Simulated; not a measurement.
# O6Cu3LuBa2, a composed functional: a self-consistent calculation at fixed positions

Program: an electronic-structure code (development build), plane waves with its own PAW datasets. The cell matches entry 1534028 of the Crystallography Open Database, at 0.985 times its volume per atom.

## Input

Lengths are in Å, energies in eV and positions fractional. Keys for the starting density, mixing and convergence are left out.

```yaml
crystal:
  lattice:
    - [3.820913, 0.0, 0.0]
    - [0.0, 3.820913, 0.0]
    - [0.0, 0.0, 11.782451]
  atoms:
    - { symbol: O, position: [0.0, 0.0, 0.1521] }
    - { symbol: O, position: [0.0, 0.0, 0.8479] }
    - { symbol: Cu, position: [0.0, 0.0, 0.3636] }
    - { symbol: Cu, position: [0.0, 0.0, 0.6364] }
    - { symbol: Lu, position: [0.5, 0.5, 0.5] }
    - { symbol: Ba, position: [0.5, 0.5, 0.1957] }
    - { symbol: Ba, position: [0.5, 0.5, 0.8043] }
    - { symbol: Cu, position: [0.0, 0.0, 0.0] }
    - { symbol: O, position: [0.0, 0.5, 0.3816] }
    - { symbol: O, position: [0.5, 0.0, 0.3816] }
    - { symbol: O, position: [0.0, 0.5, 0.6184] }
    - { symbol: O, position: [0.5, 0.0, 0.6184] }
kpoints:
  mp_grid: { grid: [5, 5, 2], shift: [0.0, 0.0, 0.0] }
magnetization:
  spin_polarized: false
scf:
  occupations: { method: cold, width: 0.1314 }
  lower_state_search: "off"
hamiltonian:
  pseudopotentials: { kind: paw }
  xc: { exchange: r2scan, correlation: pbesol }
basis:
  ecutwfc: 500
```

## Result

- Free energy: -50042.1721 eV per cell, -4170.1810 eV per atom (its zero depends on the PAW datasets)
- Energy extrapolated to zero smearing: -50042.1786 eV per cell
- Valence electrons: 138
- k-points at the start of the run: 12
- Spin: not polarised

Electrons near each atom are the smooth valence density's integral over a sphere (radii in Å: O 0.95, Cu 1.40, Lu 1.40, Ba 1.40). The spheres may overlap, only waves up to 11 Å⁻¹ are summed, and the values aren't ionic charges.

| Atom | Electrons |
|---|---|
| O 1 | 5.71 |
| O 2 | 5.71 |
| Cu 3 | 19.29 |
| Cu 4 | 19.29 |
| Lu 5 | 22.96 |
| Ba 6 | 7.39 |
| Ba 7 | 7.39 |
| Cu 8 | 19.27 |
| O 9 | 5.77 |
| O 10 | 5.77 |
| O 11 | 5.77 |
| O 12 | 5.77 |

Long-wave Fourier components of the smooth valence density, as its integral over the cell times exp(-iG·r), in electrons:

| h k l | d, Å | Re | Im |
|---|---|---|---|
| 0 0 1 | 11.783 | -34.3 | 0.00 |
| 0 0 2 | 5.891 | 21.4 | 0.00 |
| 0 0 3 | 3.928 | 17.1 | 0.00 |
| 0 1 0 | 3.821 | 28.7 | 0.00 |
| 1 0 0 | 3.821 | 28.7 | 0.00 |
| 0 1 1 | 3.635 | 17.0 | 0.00 |
| 0 1 -1 | 3.635 | 17.0 | 0.00 |
| 1 0 1 | 3.635 | 17.0 | 0.00 |
| 1 0 -1 | 3.635 | 17.0 | 0.00 |
| 0 1 2 | 3.206 | -4.29 | 0.00 |
| 0 1 -2 | 3.206 | -4.29 | 0.00 |
| 1 0 2 | 3.206 | -4.29 | 0.00 |
| 1 0 -2 | 3.206 | -4.29 | 0.00 |
| 0 0 4 | 2.946 | -19.4 | 0.00 |

This state isn't known to be the ground state.
